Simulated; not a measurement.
# Ge12O24, PBE +U: a self-consistent calculation at fixed positions

Program: an electronic-structure code (development build), plane waves with its own PAW datasets. The cell is a crystal's, with a point defect. It was generated, and needn't be a real material.

## Input

Lengths are in Å, energies in eV and positions fractional. Keys for the starting density, mixing and convergence are left out.

```yaml
crystal:
  lattice:
    - [4.43389437, 4.43389437, 0.0]
    - [-4.43389437, 4.43389437, 0.0]
    - [0.0, 0.0, 8.77911086]
  atoms:
    - { symbol: Ge, position: [0.0, 0.011004619, 0.009357669] }
    - { symbol: Ge, position: [0.0, 0.0, 0.333333333] }
    - { symbol: Ge, position: [0.0, 0.011004619, 0.657308998] }
    - { symbol: Ge, position: [0.5, 0.5, 0.0] }
    - { symbol: Ge, position: [0.5, 0.5, 0.333333333] }
    - { symbol: Ge, position: [0.5, 0.5, 0.666666667] }
    - { symbol: Ge, position: [0.5, 0.0, 0.166666667] }
    - { symbol: Ge, position: [0.5, 0.0, 0.5] }
    - { symbol: Ge, position: [0.5, 0.0, 0.833333333] }
    - { symbol: Ge, position: [0.0, 0.5, 0.166666667] }
    - { symbol: Ge, position: [0.0, 0.5, 0.5] }
    - { symbol: Ge, position: [0.0, 0.482890107, 0.833333333] }
    - { symbol: O, position: [0.304, 0.0, 0.0] }
    - { symbol: O, position: [0.304, 0.0, 0.333333333] }
    - { symbol: O, position: [0.304, 0.0, 0.666666667] }
    - { symbol: O, position: [0.804, 0.5, 0.0] }
    - { symbol: O, position: [0.804, 0.5, 0.333333333] }
    - { symbol: O, position: [0.804, 0.5, 0.666666667] }
    - { symbol: O, position: [0.696, 0.0, 0.0] }
    - { symbol: O, position: [0.696, 0.0, 0.333333333] }
    - { symbol: O, position: [0.696, 0.0, 0.666666667] }
    - { symbol: O, position: [0.196, 0.5, 0.0] }
    - { symbol: O, position: [0.196, 0.5, 0.333333333] }
    - { symbol: O, position: [0.196, 0.5, 0.666666667] }
    - { symbol: O, position: [0.5, 0.696, 0.166666667] }
    - { symbol: O, position: [0.5, 0.696, 0.5] }
    - { symbol: O, position: [0.5, 0.696, 0.833333333] }
    - { symbol: O, position: [0.0, 0.196, 0.166666667] }
    - { symbol: O, position: [0.0, 0.196, 0.5] }
    - { symbol: O, position: [0.0, 0.196, 0.833333333] }
    - { symbol: O, position: [0.5, 0.304, 0.166666667] }
    - { symbol: O, position: [0.5, 0.304, 0.5] }
    - { symbol: O, position: [0.5, 0.304, 0.833333333] }
    - { symbol: O, position: [0.0, 0.804, 0.166666667] }
    - { symbol: O, position: [0.0, 0.804, 0.5] }
    - { symbol: O, position: [0.0, 0.804, 0.833333333], spin: 1.0 }
kpoints:
  mp_grid: { grid: [3, 3, 2], shift: [0.5, 0.5, 0.0] }
magnetization:
  spin_polarized: true
scf:
  occupations: { method: fermi_dirac, width: 0.0204 }
hamiltonian:
  pseudopotentials: { kind: paw }
  xc: pbe
  hubbard:
    projectors: all-electron-ortho-atomic
    sites: [{ species: O, l: p, u_eff: 6.24 }]
basis:
  ecutwfc: 420
total_charge: 1
```

## Result

- Free energy: -65106.8461 eV per cell, -1808.5235 eV per atom (its zero depends on the PAW datasets)
- Energy extrapolated to zero smearing: -65106.8461 eV per cell
- Valence electrons: 311
- k-points at the start of the run: 8
- Spin: collinear

Electrons near each atom are the smooth valence density's integral over a sphere (radii in Å: Ge 1.40, O 0.95). The spheres may overlap, only waves up to 11 Å⁻¹ are summed, and the values aren't ionic charges. The spin moments are the program's own, from other spheres that don't overlap.

| Atom | Electrons | Spin moment, μB |
|---|---|---|
| Ge 1 | 14.19 | 0.00 |
| Ge 2 | 14.10 | 0.00 |
| Ge 3 | 14.19 | 0.00 |
| Ge 4 | 14.11 | 0.00 |
| Ge 5 | 14.10 | 0.00 |
| Ge 6 | 14.11 | 0.00 |
| Ge 7 | 14.10 | 0.00 |
| Ge 8 | 14.10 | 0.00 |
| Ge 9 | 14.11 | 0.00 |
| Ge 10 | 14.10 | 0.00 |
| Ge 11 | 14.10 | 0.00 |
| Ge 12 | 14.19 | 0.00 |
| O 13 | 5.86 | 0.01 |
| O 14 | 5.86 | 0.00 |
| O 15 | 5.86 | 0.01 |
| O 16 | 5.86 | 0.01 |
| O 17 | 5.86 | 0.00 |
| O 18 | 5.86 | 0.01 |
| O 19 | 5.86 | 0.01 |
| O 20 | 5.86 | 0.00 |
| O 21 | 5.86 | 0.01 |
| O 22 | 5.86 | 0.01 |
| O 23 | 5.86 | 0.00 |
| O 24 | 5.86 | 0.01 |
| O 25 | 5.86 | 0.00 |
| O 26 | 5.86 | 0.00 |
| O 27 | 5.86 | 0.00 |
| O 28 | 5.91 | 0.00 |
| O 29 | 5.91 | 0.00 |
| O 30 | 5.89 | 0.00 |
| O 31 | 5.86 | 0.00 |
| O 32 | 5.86 | 0.00 |
| O 33 | 5.86 | 0.00 |
| O 34 | 5.86 | 0.00 |
| O 35 | 5.86 | 0.00 |
| O 36 | 5.53 | 0.82 |

Long-wave Fourier components of the smooth valence density, as its integral over the cell times exp(-iG·r), in electrons:

| h k l | d, Å | Re | Im |
|---|---|---|---|
| 0 0 1 | 8.779 | -0.78 | -1.35 |
| 0 1 0 | 6.271 | -0.11 | -3.17 |
| 1 0 0 | 6.271 | -0.28 | 0.00 |
| 0 1 1 | 5.103 | 1.30 | -2.21 |
| 0 1 -1 | 5.103 | -2.56 | -0.01 |
| 1 0 1 | 5.103 | -0.72 | -1.25 |
| 1 0 -1 | 5.103 | -0.72 | 1.25 |
| 1 1 0 | 4.434 | -0.07 | -2.92 |
| 1 -1 0 | 4.434 | -0.07 | 2.92 |
| 0 0 2 | 4.390 | 1.23 | -2.13 |
| 1 1 1 | 3.958 | 1.19 | -2.03 |
| 1 1 -1 | 3.958 | -2.36 | -0.02 |
| 1 -1 1 | 3.958 | -2.36 | 0.02 |
| 1 -1 -1 | 3.958 | 1.19 | 2.03 |

This state isn't known to be the ground state.
